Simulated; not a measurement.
# Ir9Eu3, a composed functional: a self-consistent calculation at fixed positions

Program: an electronic-structure code (development build), plane waves with its own PAW datasets. The cell is a known structure type with other elements put in, then strained and with its atoms displaced. It was generated, and needn't be a real material.

## Input

Lengths are in Å, energies in eV and positions fractional. Keys for the starting density, mixing and convergence are left out.

```yaml
crystal:
  lattice:
    - [2.615431, 4.488188, 0.04984]
    - [-2.647019, 4.506425, -0.037413]
    - [0.15355, -2.986443, 8.718117]
  atoms:
    - { symbol: Ir, position: [0.490401, 0.509452, 0.499558] }
    - { symbol: Ir, position: [0.338861, 0.332663, 0.996786] }
    - { symbol: Ir, position: [0.666106, 0.668439, 0.998603] }
    - { symbol: Ir, position: [0.589279, 0.081549, 0.246383] }
    - { symbol: Ir, position: [0.589609, 0.584958, 0.249367] }
    - { symbol: Ir, position: [0.079454, 0.573752, 0.244894] }
    - { symbol: Ir, position: [0.432251, 0.913892, 0.750736] }
    - { symbol: Ir, position: [0.917069, 0.415292, 0.748843] }
    - { symbol: Ir, position: [0.41292, 0.417209, 0.744746] }
    - { symbol: Eu, position: [0.151621, 0.136316, 0.431019] }
    - { symbol: Eu, position: [0.847121, 0.85221, 0.566315] }
    - { symbol: Eu, position: [0.001618, 0.987842, 0.994453] }
kpoints:
  mp_grid: { grid: [4, 4, 2], shift: [0.5, 0.0, 0.5] }
magnetization:
  spin_polarized: false
scf:
  occupations: { method: fermi_dirac }
  lower_state_search: "off"
hamiltonian:
  pseudopotentials: { kind: paw }
  xc:
    exchange: { pbe: { weight: 1.0, kappa: 0.489, mu: 0.11 } }
    correlation: pbe
basis:
  ecutwfc: 420
```

## Result

- Free energy: -131698.6700 eV per cell, -10974.8892 eV per atom (its zero depends on the PAW datasets)
- Energy extrapolated to zero smearing: -131697.4880 eV per cell
- Valence electrons: 204
- k-points at the start of the run: 16
- Spin: not polarised

Electrons near each atom are the smooth valence density's integral over a sphere (radii in Å: Ir 1.40, Eu 1.40). The spheres may overlap, only waves up to 11 Å⁻¹ are summed, and the values aren't ionic charges.

| Atom | Electrons |
|---|---|
| Ir 1 | 16.18 |
| Ir 2 | 16.12 |
| Ir 3 | 16.14 |
| Ir 4 | 16.20 |
| Ir 5 | 16.24 |
| Ir 6 | 16.21 |
| Ir 7 | 16.25 |
| Ir 8 | 16.21 |
| Ir 9 | 16.25 |
| Eu 10 | 14.91 |
| Eu 11 | 14.93 |
| Eu 12 | 14.80 |

Long-wave Fourier components of the smooth valence density, as its integral over the cell times exp(-iG·r), in electrons:

| h k l | d, Å | Re | Im |
|---|---|---|---|
| 0 0 1 | 8.719 | 3.32 | 0.72 |
| 1 0 0 | 4.483 | -21.9 | 1.35 |
| 0 1 0 | 4.467 | -20.6 | 2.07 |
| 1 1 -1 | 4.430 | -18.6 | 1.45 |
| 0 0 2 | 4.359 | -9.78 | -0.48 |
| 0 1 -1 | 4.338 | -5.78 | -0.02 |
| 1 1 0 | 4.257 | -9.26 | 0.72 |
| 1 0 -1 | 4.239 | -5.64 | 1.80 |
| 1 0 1 | 3.775 | 3.87 | -0.05 |
| 1 1 -2 | 3.700 | 3.51 | -0.20 |
| 0 1 1 | 3.691 | 2.87 | 0.02 |
| 0 1 -2 | 3.482 | 4.64 | 0.22 |
| 1 1 1 | 3.415 | 2.93 | 1.25 |
| 1 0 -2 | 3.374 | 2.07 | -2.84 |

This state isn't known to be the ground state.
